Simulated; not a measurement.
# Se8Rh3, a composed functional: a self-consistent calculation at fixed positions

Program: an electronic-structure code (development build), plane waves with its own PAW datasets. The cell matches entry 8104251 of the Crystallography Open Database, at 1.047 times its volume per atom.

## Input

Lengths are in Å, energies in eV and positions fractional. Keys for the starting density, mixing and convergence are left out.

```yaml
crystal:
  lattice:
    - [4.33751076, 2.50426725, 3.45099228]
    - [-4.33751076, 2.50426725, 3.45099228]
    - [0.0, -5.00852435, 3.45099228]
  atoms:
    - { symbol: Se, position: [0.8877, 0.1167, 0.6204] }
    - { symbol: Se, position: [0.6204, 0.8877, 0.1167] }
    - { symbol: Se, position: [0.1167, 0.6204, 0.8877] }
    - { symbol: Se, position: [0.1123, 0.8833, 0.3796] }
    - { symbol: Se, position: [0.3796, 0.1123, 0.8833] }
    - { symbol: Se, position: [0.8833, 0.3796, 0.1123] }
    - { symbol: Rh, position: [0.5, 0.5, 0.0] }
    - { symbol: Rh, position: [0.0, 0.5, 0.5] }
    - { symbol: Rh, position: [0.5, 0.0, 0.5] }
    - { symbol: Se, position: [0.3816, 0.3816, 0.3816] }
    - { symbol: Se, position: [0.6184, 0.6184, 0.6184] }
kpoints:
  mp_grid: { grid: [3, 3, 3], shift: [0.0, 0.0, 0.0] }
magnetization:
  spin_polarized: false
scf:
  occupations: { method: gaussian, width: 0.094 }
  lower_state_search: "off"
hamiltonian:
  pseudopotentials: { kind: paw }
  xc:
    exchange: { pbe: { weight: 1.0, kappa: 0.671, mu: 0.2507 } }
    correlation: pbesol
basis:
  ecutwfc: 420
```

## Result

- Free energy: -63202.3252 eV per cell, -5745.6659 eV per atom (its zero depends on the PAW datasets)
- Energy extrapolated to zero smearing: -63202.3185 eV per cell
- Valence electrons: 179
- k-points at the start of the run: 6
- Spin: not polarised

Electrons near each atom are the smooth valence density's integral over a sphere (radii in Å: Se 1.40, Rh 1.40). The spheres may overlap, only waves up to 11 Å⁻¹ are summed, and the values aren't ionic charges.

| Atom | Electrons |
|---|---|
| Se 1 | 14.97 |
| Se 2 | 14.97 |
| Se 3 | 14.97 |
| Se 4 | 14.97 |
| Se 5 | 14.97 |
| Se 6 | 14.97 |
| Rh 7 | 16.34 |
| Rh 8 | 16.34 |
| Rh 9 | 16.34 |
| Se 10 | 15.05 |
| Se 11 | 15.05 |

Long-wave Fourier components of the smooth valence density, as its integral over the cell times exp(-iG·r), in electrons:

| h k l | d, Å | Re | Im |
|---|---|---|---|
| 1 0 0 | 6.080 | -13.7 | 0.00 |
| 0 0 1 | 6.080 | -13.7 | 0.00 |
| 0 1 0 | 6.080 | -13.7 | 0.00 |
| 1 -1 0 | 4.338 | -12.8 | 0.00 |
| 0 1 -1 | 4.338 | -12.8 | 0.00 |
| 1 0 -1 | 4.338 | -12.8 | 0.00 |
| 1 0 1 | 4.263 | -13.2 | 0.00 |
| 1 1 0 | 4.263 | -13.2 | 0.00 |
| 0 1 1 | 4.263 | -13.2 | 0.00 |
| 1 1 -1 | 3.531 | -3.45 | 0.00 |
| 1 -1 1 | 3.531 | -3.45 | 0.00 |
| 1 -1 -1 | 3.531 | -3.45 | 0.00 |
| 1 1 1 | 3.451 | 0.21 | 0.00 |
| 2 0 0 | 3.040 | 41.4 | 0.00 |

This state isn't known to be the ground state.
